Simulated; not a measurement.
# Au2Se2Cr2, HSE06: a self-consistent calculation at fixed positions

Program: an electronic-structure code (development build), plane waves with its own PAW datasets. The cell is a known structure type with other elements put in, at an estimated volume. It was generated, and needn't be a real material.

## Input

Lengths are in Å, energies in eV and positions fractional. Keys for the starting density, mixing and convergence are left out.

```yaml
crystal:
  lattice:
    - [3.57482, 0.0, 0.0]
    - [0.0, 3.57482, 0.0]
    - [0.0, 0.0, 7.978235]
  atoms:
    - { symbol: Au, position: [0.0, 0.5, 0.263], spin: 0.0 }
    - { symbol: Au, position: [0.5, 0.0, 0.737], spin: 0.0 }
    - { symbol: Se, position: [0.0, 0.5, 0.62], spin: 0.0 }
    - { symbol: Se, position: [0.5, 0.0, 0.38], spin: 0.0 }
    - { symbol: Cr, position: [0.0, 0.0, 0.0], spin: 3.0 }
    - { symbol: Cr, position: [0.5, 0.5, 0.0], spin: 3.0 }
kpoints:
  mp_grid: { grid: [5, 5, 3], shift: [0, 0, 0] }
magnetization:
  spin_polarized: true
scf:
  occupations: { method: gaussian, width: 0.0796 }
hamiltonian:
  pseudopotentials: { kind: paw }
  xc: hse06
basis:
  ecutwfc: 420
```

## Result

- Free energy: -43996.4256 eV per cell, -7332.7376 eV per atom (its zero depends on the PAW datasets)
- Energy extrapolated to zero smearing: -43996.4199 eV per cell
- Valence electrons: 98
- k-points at the start of the run: 12
- Spin: collinear
- Total spin moment of the cell: about -0.4 μB

Electrons near each atom are the smooth valence density's integral over a sphere (radii in Å: Au 1.40, Se 1.40, Cr 1.40). The spheres may overlap, only waves up to 11 Å⁻¹ are summed, and the values aren't ionic charges. The spin moments are the program's own, from other spheres that don't overlap.

| Atom | Electrons | Spin moment, μB |
|---|---|---|
| Au 1 | 17.99 | -0.04 |
| Au 2 | 17.99 | -0.04 |
| Se 3 | 14.98 | -0.12 |
| Se 4 | 14.98 | -0.12 |
| Cr 5 | 13.34 | 3.55 |
| Cr 6 | 13.35 | -3.57 |

Long-wave Fourier components of the smooth valence density, as its integral over the cell times exp(-iG·r), in electrons:

| h k l | d, Å | Re | Im |
|---|---|---|---|
| 0 0 1 | 7.978 | 1.49 | 0.00 |
| 0 0 2 | 3.989 | -4.66 | 0.00 |
| 0 1 1 | 3.262 | -0.01 | 9.43 |
| 0 1 -1 | 3.262 | -0.01 | -9.43 |
| 1 0 1 | 3.262 | -0.01 | -9.43 |
| 1 0 -1 | 3.262 | -0.01 | 9.43 |
| 0 1 2 | 2.662 | -0.01 | 16.6 |
| 0 1 -2 | 2.662 | -0.01 | -16.6 |
| 1 0 2 | 2.662 | -0.01 | -16.6 |
| 1 0 -2 | 2.662 | -0.01 | 16.6 |
| 0 0 3 | 2.659 | 35.0 | 0.00 |
| 1 1 0 | 2.528 | -22.2 | 0.00 |
| 1 -1 0 | 2.528 | -22.2 | 0.00 |
| 1 1 1 | 2.410 | 30.8 | 0.00 |

This state isn't known to be the ground state.
